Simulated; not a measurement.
# Cu4Te8Ga4, a composed functional: a self-consistent calculation at fixed positions

Program: an electronic-structure code (development build), plane waves with its own PAW datasets. The cell is a slab in vacuum. It was generated, and needn't be a real material.

## Input

Lengths are in Å, energies in eV and positions fractional. Keys for the starting density, mixing and convergence are left out.

```yaml
crystal:
  lattice:
    - [6.024187, 0.0, 0.0]
    - [0.000645, -5.966844, 0.0]
    - [0.0, 0.0, 27.46984312]
  atoms:
    - { symbol: Cu, position: [0.063092, 0.035264, 0.31035176] }
    - { symbol: Cu, position: [0.573647, 0.565699, 0.53504534] }
    - { symbol: Cu, position: [0.542739, 0.071027, 0.42928671] }
    - { symbol: Cu, position: [0.069734, 0.598688, 0.6390723] }
    - { symbol: Te, position: [0.826631, 0.839657, 0.47931878] }
    - { symbol: Te, position: [0.348646, 0.362754, 0.68638853] }
    - { symbol: Te, position: [0.278296, 0.799777, 0.36158469] }
    - { symbol: Te, position: [0.866859, 0.309704, 0.58892449] }
    - { symbol: Te, position: [0.325966, 0.319496, 0.49300329] }
    - { symbol: Te, position: [0.822696, 0.827652, 0.69056977] }
    - { symbol: Te, position: [0.815061, 0.30939, 0.35913947] }
    - { symbol: Te, position: [0.364371, 0.836692, 0.58107022] }
    - { symbol: Ga, position: [0.595912, 0.608899, 0.30943024] }
    - { symbol: Ga, position: [0.066201, 0.061454, 0.52850243] }
    - { symbol: Ga, position: [0.066562, 0.580959, 0.42966176] }
    - { symbol: Ga, position: [0.593131, 0.079833, 0.64021311] }
kpoints:
  mp_grid: { grid: [3, 3, 1], shift: [0.0, 0.5, 0.0] }
magnetization:
  spin_polarized: false
scf:
  occupations: { method: fermi_dirac }
  lower_state_search: "off"
hamiltonian:
  pseudopotentials: { kind: paw }
  xc: { exchange: r2scan, correlation: pbe }
efield:
  axis: 3
  dipole_correction: true
  amplitude: 0.118
basis:
  ecutwfc: 500
```

## Result

- Free energy: -97634.8780 eV per cell, -6102.1799 eV per atom (its zero depends on the PAW datasets)
- Energy extrapolated to zero smearing: -97634.7873 eV per cell
- Valence electrons: 256
- k-points at the start of the run: 5
- Spin: not polarised

Electrons near each atom are the smooth valence density's integral over a sphere (radii in Å: Cu 1.40, Te 1.40, Ga 1.40). The spheres may overlap, only waves up to 11 Å⁻¹ are summed, and the values aren't ionic charges.

| Atom | Electrons |
|---|---|
| Cu 1 | 18.33 |
| Cu 2 | 18.69 |
| Cu 3 | 18.27 |
| Cu 4 | 18.58 |
| Te 5 | 14.33 |
| Te 6 | 14.05 |
| Te 7 | 14.25 |
| Te 8 | 14.27 |
| Te 9 | 14.28 |
| Te 10 | 14.13 |
| Te 11 | 14.14 |
| Te 12 | 14.25 |
| Ga 13 | 11.79 |
| Ga 14 | 12.41 |
| Ga 15 | 11.91 |
| Ga 16 | 12.22 |

Long-wave Fourier components of the smooth valence density, as its integral over the cell times exp(-iG·r), in electrons:

| h k l | d, Å | Re | Im |
|---|---|---|---|
| 0 0 1 | 27.470 | -183 | 6.02 |
| 0 0 2 | 13.735 | 37.5 | -10.4 |
| 0 0 3 | 9.157 | 47.9 | 11.5 |
| 0 0 4 | 6.867 | -26.3 | -7.76 |
| 1 0 0 | 6.024 | 2.56 | 2.02 |
| 0 1 0 | 5.967 | 4.62 | 9.05 |
| 1 0 1 | 5.884 | 2.02 | -5.35 |
| 1 0 -1 | 5.884 | 4.49 | 3.15 |
| 0 1 1 | 5.831 | -3.64 | -20.5 |
| 0 1 -1 | 5.831 | -0.71 | 12.0 |
| 1 0 2 | 5.517 | -13.9 | 1.51 |
| 1 0 -2 | 5.517 | -14.8 | -1.33 |
| 0 0 5 | 5.494 | -32.0 | 0.10 |
| 0 1 2 | 5.473 | 0.95 | 14.4 |

This state isn't known to be the ground state.
